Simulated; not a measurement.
# Ga5Sm2Bi4, r2SCAN: a self-consistent calculation at fixed positions

Program: an electronic-structure code (development build), plane waves with its own PAW datasets. The cell is a crystal's, with a point defect. It was generated, and needn't be a real material.

## Input

Lengths are in Å, energies in eV and positions fractional. Keys for the starting density, mixing and convergence are left out.

```yaml
crystal:
  lattice:
    - [7.335036, 4.13778, -0.117541]
    - [-2.507915, 4.246731, 0.042377]
    - [2.286683, 4.196648, 7.972182]
  atoms:
    - { symbol: Ga, position: [0.352091, 0.6623, 0.645256] }
    - { symbol: Ga, position: [0.865938, 0.185138, 0.619874] }
    - { symbol: Ga, position: [0.150527, 0.881221, 0.328125] }
    - { symbol: Ga, position: [0.64344, 0.288488, 0.333184] }
    - { symbol: Ga, position: [0.277613, 0.272002, 0.496187] }
    - { symbol: Sm, position: [0.005872, 0.967702, 0.979536] }
    - { symbol: Sm, position: [0.492012, 0.508022, 0.011404] }
    - { symbol: Bi, position: [0.054639, 0.366498, 0.234385] }
    - { symbol: Bi, position: [0.562927, 0.888504, 0.253223] }
    - { symbol: Bi, position: [0.466059, 0.147538, 0.742517] }
    - { symbol: Bi, position: [0.957753, 0.595458, 0.747701] }
kpoints:
  mp_grid: { grid: [3, 4, 3], shift: [0.0, 0.5, 0.0] }
magnetization:
  spin_polarized: false
scf:
  occupations: { method: fermi_dirac }
  lower_state_search: standard
hamiltonian:
  pseudopotentials: { kind: paw }
  xc: r2scan
basis:
  ecutwfc: 500
```

## Result

- Free energy: -85102.2455 eV per cell, -7736.5678 eV per atom (its zero depends on the PAW datasets)
- Energy extrapolated to zero smearing: -85102.0477 eV per cell
- Valence electrons: 157
- k-points at the start of the run: 18
- Spin: not polarised

Electrons near each atom are the smooth valence density's integral over a sphere (radii in Å: Ga 1.40, Sm 1.40, Bi 1.40). The spheres may overlap, only waves up to 11 Å⁻¹ are summed, and the values aren't ionic charges.

| Atom | Electrons |
|---|---|
| Ga 1 | 11.82 |
| Ga 2 | 11.77 |
| Ga 3 | 11.83 |
| Ga 4 | 11.94 |
| Ga 5 | 11.75 |
| Sm 6 | 13.61 |
| Sm 7 | 13.62 |
| Bi 8 | 12.98 |
| Bi 9 | 12.99 |
| Bi 10 | 12.91 |
| Bi 11 | 12.89 |

Long-wave Fourier components of the smooth valence density, as its integral over the cell times exp(-iG·r), in electrons:

| h k l | d, Å | Re | Im |
|---|---|---|---|
| 0 0 1 | 8.007 | -11.8 | -2.76 |
| 1 0 0 | 7.536 | -1.58 | -12.8 |
| 1 0 1 | 7.369 | 3.67 | 12.0 |
| 0 1 1 | 4.734 | -4.16 | 8.93 |
| 0 1 0 | 4.690 | 0.79 | -15.5 |
| 1 0 -1 | 4.564 | 1.78 | 6.42 |
| 1 0 2 | 4.454 | -0.94 | -8.08 |
| 1 -1 0 | 4.291 | -3.76 | 0.16 |
| 1 1 1 | 4.219 | -5.27 | -0.44 |
| 2 0 1 | 4.209 | -18.9 | -2.14 |
| 0 0 2 | 4.003 | -21.9 | -3.91 |
| 1 -1 -1 | 3.827 | 14.4 | -2.16 |
| 2 0 0 | 3.768 | 33.4 | -0.13 |
| 1 -1 1 | 3.738 | 24.0 | -4.87 |

This state isn't known to be the ground state.
